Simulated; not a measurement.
# Nd2O6Li2, PBE +U: a self-consistent calculation at fixed positions

Program: an electronic-structure code (development build), plane waves with its own PAW datasets. The cell is a known structure type with other elements put in, at an estimated volume. It was generated, and needn't be a real material.

## Input

Lengths are in Å, energies in eV and positions fractional. Keys for the starting density, mixing and convergence are left out.

```yaml
crystal:
  lattice:
    - [2.81069798, 4.86826471, 0.0]
    - [-2.81069798, 4.86826471, 0.0]
    - [0.0, -3.24551014, 5.04477626]
  atoms:
    - { symbol: Nd, position: [4.0e-05, 4.0e-05, 0.00012] }
    - { symbol: Nd, position: [0.50004, 0.50004, 0.50012] }
    - { symbol: O, position: [0.1119, 0.35882, 0.1917] }
    - { symbol: O, position: [0.72098, 0.1119, 0.1917] }
    - { symbol: O, position: [0.35882, 0.72098, 0.1917] }
    - { symbol: O, position: [0.22098, 0.85882, 0.6917] }
    - { symbol: O, position: [0.85882, 0.6119, 0.6917] }
    - { symbol: O, position: [0.6119, 0.22098, 0.6917] }
    - { symbol: Li, position: [0.2804, 0.2804, 0.8412] }
    - { symbol: Li, position: [0.7804, 0.7804, 0.3412] }
kpoints:
  mp_grid: { grid: [4, 4, 4], shift: [0.0, 0.0, 0.5] }
magnetization:
  spin_polarized: true
scf:
  occupations: { method: fermi_dirac }
hamiltonian:
  pseudopotentials: { kind: paw }
  xc: pbe
  hubbard:
    projectors: all-electron-ortho-atomic
    sites: [{ species: Nd, l: f, u: 5.79, j: 0.76 }]
basis:
  ecutwfc: 420
```

## Result

- Free energy: -18478.5166 eV per cell, -1847.8517 eV per atom (its zero depends on the PAW datasets)
- Energy extrapolated to zero smearing: -18478.4190 eV per cell
- Valence electrons: 70
- k-points at the start of the run: 32 (the crystal's symmetry wasn't imposed)
- Spin: collinear
- Total spin moment of the cell: about 2.1 μB

Electrons near each atom are the smooth valence density's integral over a sphere (radii in Å: Nd 1.40, O 0.95, Li 1.40). The spheres may overlap, only waves up to 11 Å⁻¹ are summed, and the values aren't ionic charges. The spin moments are the program's own, from other spheres that don't overlap.

| Atom | Electrons | Spin moment, μB |
|---|---|---|
| Nd 1 | 12.04 | 2.42 |
| Nd 2 | 12.04 | 2.42 |
| O 3 | 5.60 | -0.47 |
| O 4 | 5.60 | -0.48 |
| O 5 | 5.60 | -0.48 |
| O 6 | 5.60 | -0.47 |
| O 7 | 5.60 | -0.48 |
| O 8 | 5.60 | -0.48 |
| Li 9 | 2.63 | 0.00 |
| Li 10 | 2.63 | 0.00 |

Long-wave Fourier components of the smooth valence density, as its integral over the cell times exp(-iG·r), in electrons:

| h k l | d, Å | Re | Im |
|---|---|---|---|
| 0 1 -1 | 4.094 | 17.8 | -3.71 |
| 1 0 -1 | 4.094 | 17.9 | -3.70 |
| 1 1 0 | 4.094 | 17.9 | 3.70 |
| 0 1 1 | 2.987 | 11.8 | -3.53 |
| 1 0 1 | 2.987 | 11.7 | -3.59 |
| 1 1 -2 | 2.987 | 11.7 | 3.59 |
| 1 -1 0 | 2.811 | 3.46 | -0.01 |
| 1 2 -1 | 2.811 | 3.46 | 0.01 |
| 2 1 -1 | 2.811 | 3.39 | 0.00 |
| 1 0 -2 | 2.571 | 0.02 | 0.03 |
| 1 1 1 | 2.571 | -0.02 | 0.03 |
| 0 0 2 | 2.522 | -8.65 | -12.6 |
| 1 -1 1 | 2.455 | 17.1 | 6.56 |
| 1 -1 -1 | 2.455 | -17.0 | 6.55 |

This state isn't known to be the ground state. An open f shell has many self-consistent states, and a run often ends in a higher one.
